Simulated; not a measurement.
# Au5ZnSe, a composed functional: a self-consistent calculation at fixed positions

Program: an electronic-structure code (development build), plane waves with its own PAW datasets. The cell is a known structure type with other elements put in, at an estimated volume, with no exact symmetry. It was generated, and needn't be a real material.

## Input

Lengths are in Å, energies in eV and positions fractional. Keys for the starting density, mixing and convergence are left out.

```yaml
crystal:
  lattice:
    - [4.24793527, -0.01229962, 0.01268006]
    - [-0.01229962, 4.16399867, -0.07407932]
    - [0.02227073, -0.13010861, 7.28636962]
  atoms:
    - { symbol: Au, position: [0.513386, 0.01138, 0.73287] }
    - { symbol: Au, position: [0.013295, 0.493558, 0.672307] }
    - { symbol: Au, position: [0.480061, 0.993736, 0.309809] }
    - { symbol: Au, position: [0.996588, 0.485904, 0.244748] }
    - { symbol: Au, position: [0.009324, 0.040116, 0.978376] }
    - { symbol: Zn, position: [0.520245, 0.4653, 0.002776] }
    - { symbol: Se, position: [0.99596, 0.005467, 0.511933] }
kpoints:
  mp_grid: { grid: [4, 4, 3], shift: [0.0, 0.0, 0.5] }
magnetization:
  spin_polarized: false
scf:
  occupations: { method: fermi_dirac }
  lower_state_search: "off"
hamiltonian:
  pseudopotentials: { kind: paw }
  xc: { exchange: r2scan, correlation: pbesol }
basis:
  ecutwfc: 500
```

## Result

- Free energy: -74700.1228 eV per cell, -10671.4461 eV per atom (its zero depends on the PAW datasets)
- Energy extrapolated to zero smearing: -74700.0927 eV per cell
- Valence electrons: 123
- k-points at the start of the run: 26
- Spin: not polarised

Electrons near each atom are the smooth valence density's integral over a sphere (radii in Å: Au 1.40, Zn 1.40, Se 1.40). The spheres may overlap, only waves up to 11 Å⁻¹ are summed, and the values aren't ionic charges.

| Atom | Electrons |
|---|---|
| Au 1 | 17.95 |
| Au 2 | 18.04 |
| Au 3 | 17.87 |
| Au 4 | 17.87 |
| Au 5 | 17.87 |
| Zn 6 | 11.10 |
| Se 7 | 15.55 |

Long-wave Fourier components of the smooth valence density, as its integral over the cell times exp(-iG·r), in electrons:

| h k l | d, Å | Re | Im |
|---|---|---|---|
| 0 0 1 | 7.283 | -2.18 | 2.33 |
| 1 0 0 | 4.248 | 18.0 | -0.81 |
| 0 1 0 | 4.162 | 17.4 | -8.58 |
| 1 0 1 | 3.679 | -8.58 | 1.48 |
| 0 1 -1 | 3.670 | -9.76 | -10.1 |
| 1 0 -1 | 3.660 | -5.93 | 0.77 |
| 0 0 2 | 3.641 | -10.1 | -4.25 |
| 0 1 1 | 3.559 | -7.29 | 0.36 |
| 1 -1 0 | 2.981 | -16.4 | 1.43 |
| 1 1 0 | 2.964 | -16.0 | -3.79 |
| 0 1 -2 | 2.790 | 11.2 | -19.7 |
| 1 -1 1 | 2.788 | 16.0 | 1.14 |
| 1 0 2 | 2.773 | 14.9 | -12.2 |
| 1 1 -1 | 2.766 | 22.3 | -4.80 |

This state isn't known to be the ground state.
